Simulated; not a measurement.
# CoGa8Tm2, PBE: a self-consistent calculation at fixed positions

Program: an electronic-structure code (development build), plane waves with its own PAW datasets. The cell is a known structure type with other elements put in, then strained and with its atoms displaced. It was generated, and needn't be a real material.

## Input

Lengths are in Å, energies in eV and positions fractional. Keys for the starting density, mixing and convergence are left out.

```yaml
crystal:
  lattice:
    - [3.997264, -0.063445, 0.083932]
    - [-0.063445, 4.076051, 0.016378]
    - [0.219795, 0.042889, 11.326232]
  atoms:
    - { symbol: Co, position: [0.050103, 0.03228, 0.993791] }
    - { symbol: Ga, position: [0.001795, 0.510985, 0.104019] }
    - { symbol: Ga, position: [0.557109, 0.952353, 0.102014] }
    - { symbol: Ga, position: [0.984771, 0.498054, 0.893125] }
    - { symbol: Ga, position: [0.531257, 0.986848, 0.885465] }
    - { symbol: Ga, position: [0.51339, 0.498916, 0.249905] }
    - { symbol: Ga, position: [0.464126, 0.488892, 0.705038] }
    - { symbol: Tm, position: [0.005301, 0.959187, 0.301316] }
    - { symbol: Tm, position: [0.967262, 0.934506, 0.687976] }
    - { symbol: Ga, position: [0.997635, 0.465612, 0.501685] }
    - { symbol: Ga, position: [0.465825, 0.986347, 0.509264] }
kpoints:
  mp_grid: { grid: [5, 5, 2], shift: [0.0, 0.0, 0.0] }
magnetization:
  spin_polarized: false
scf:
  occupations: { method: gaussian, width: 0.0877 }
  lower_state_search: "off"
hamiltonian:
  pseudopotentials: { kind: paw }
  xc: pbe
basis:
  ecutwfc: 420
```

## Result

- Free energy: -61215.4863 eV per cell, -5565.0442 eV per atom (its zero depends on the PAW datasets)
- Energy extrapolated to zero smearing: -61215.4412 eV per cell
- Valence electrons: 167
- k-points at the start of the run: 26
- Spin: not polarised

Electrons near each atom are the smooth valence density's integral over a sphere (radii in Å: Co 1.39, Ga 1.40, Tm 1.40). The spheres may overlap, only waves up to 11 Å⁻¹ are summed, and the values aren't ionic charges.

| Atom | Electrons |
|---|---|
| Co 1 | 17.34 |
| Ga 2 | 12.47 |
| Ga 3 | 12.46 |
| Ga 4 | 12.31 |
| Ga 5 | 12.34 |
| Ga 6 | 12.22 |
| Ga 7 | 12.11 |
| Tm 8 | 21.02 |
| Tm 9 | 21.11 |
| Ga 10 | 11.97 |
| Ga 11 | 11.98 |

Long-wave Fourier components of the smooth valence density, as its integral over the cell times exp(-iG·r), in electrons:

| h k l | d, Å | Re | Im |
|---|---|---|---|
| 0 0 1 | 11.319 | 11.8 | 1.45 |
| 0 0 2 | 5.659 | -3.06 | -8.17 |
| 0 1 0 | 4.074 | 27.4 | 11.5 |
| 1 0 0 | 3.993 | 30.1 | 1.70 |
| 0 1 1 | 3.844 | 4.32 | -1.06 |
| 0 1 -1 | 3.823 | 4.08 | -2.97 |
| 1 0 1 | 3.815 | 4.09 | 1.27 |
| 0 0 3 | 3.773 | 15.0 | 8.97 |
| 1 0 -1 | 3.719 | 4.94 | 2.90 |
| 1 0 2 | 3.327 | 8.39 | -0.91 |
| 0 1 2 | 3.321 | 11.0 | -5.68 |
| 0 1 -2 | 3.293 | 1.54 | -15.1 |
| 1 0 -2 | 3.202 | 4.25 | -10.2 |
| 1 -1 0 | 2.898 | 8.90 | -1.08 |

This state isn't known to be the ground state.
